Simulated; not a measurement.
# YbSn3, PBE: a self-consistent calculation at fixed positions

Program: an electronic-structure code (development build), plane waves with its own PAW datasets. The cell is strained, with displaced atoms. It was generated, and needn't be a real material.

## Input

Lengths are in Å, energies in eV and positions fractional. Keys for the starting density, mixing and convergence are left out.

```yaml
crystal:
  lattice:
    - [4.741096, 0.00366, 0.003037]
    - [0.00366, 4.778093, -0.003164]
    - [0.003037, -0.003164, 4.772582]
  atoms:
    - { symbol: Yb, position: [0.95588, 0.996722, 0.978945], spin: 1.0 }
    - { symbol: Sn, position: [0.987299, 0.508185, 0.4993] }
    - { symbol: Sn, position: [0.519752, 0.005845, 0.482664] }
    - { symbol: Sn, position: [0.484225, 0.488999, 0.006852] }
kpoints:
  mp_grid: { grid: [4, 4, 4], shift: [0.0, 0.5, 0.5] }
magnetization:
  spin_polarized: true
scf:
  occupations: { method: fermi_dirac, width: 0.0157 }
hamiltonian:
  pseudopotentials: { kind: paw }
  xc: pbe
basis:
  ecutwfc: 420
```

## Result

- Free energy: -31869.2050 eV per cell, -7967.3013 eV per atom (its zero depends on the PAW datasets)
- Energy extrapolated to zero smearing: -31869.2040 eV per cell
- Valence electrons: 66
- k-points at the start of the run: 32
- Spin: collinear, with every site's spin moment under 0.01 μB

Electrons near each atom are the smooth valence density's integral over a sphere (radii in Å: Yb 1.40, Sn 1.40). The spheres may overlap, only waves up to 11 Å⁻¹ are summed, and the values aren't ionic charges.

| Atom | Electrons |
|---|---|
| Yb 1 | 22.04 |
| Sn 2 | 12.19 |
| Sn 3 | 12.20 |
| Sn 4 | 12.18 |

Long-wave Fourier components of the smooth valence density, as its integral over the cell times exp(-iG·r), in electrons:

| h k l | d, Å | Re | Im |
|---|---|---|---|
| 0 1 0 | 4.778 | 9.19 | -0.18 |
| 0 0 1 | 4.773 | 9.04 | 0.95 |
| 1 0 0 | 4.741 | 8.49 | 6.67 |
| 0 1 -1 | 3.379 | 8.55 | -2.16 |
| 0 1 1 | 3.374 | 8.32 | 1.37 |
| 1 1 0 | 3.368 | 7.72 | 7.83 |
| 1 0 1 | 3.366 | 7.09 | 5.60 |
| 1 -1 0 | 3.363 | 8.02 | 4.34 |
| 1 0 -1 | 3.361 | 8.19 | -1.45 |
| 1 1 -1 | 2.752 | 37.4 | 2.33 |
| 1 1 1 | 2.752 | 36.6 | 7.30 |
| 1 -1 1 | 2.751 | 36.8 | 6.99 |
| 1 -1 -1 | 2.747 | 37.7 | 1.97 |
| 0 2 0 | 2.389 | 33.3 | 0.32 |

This state isn't known to be the ground state.
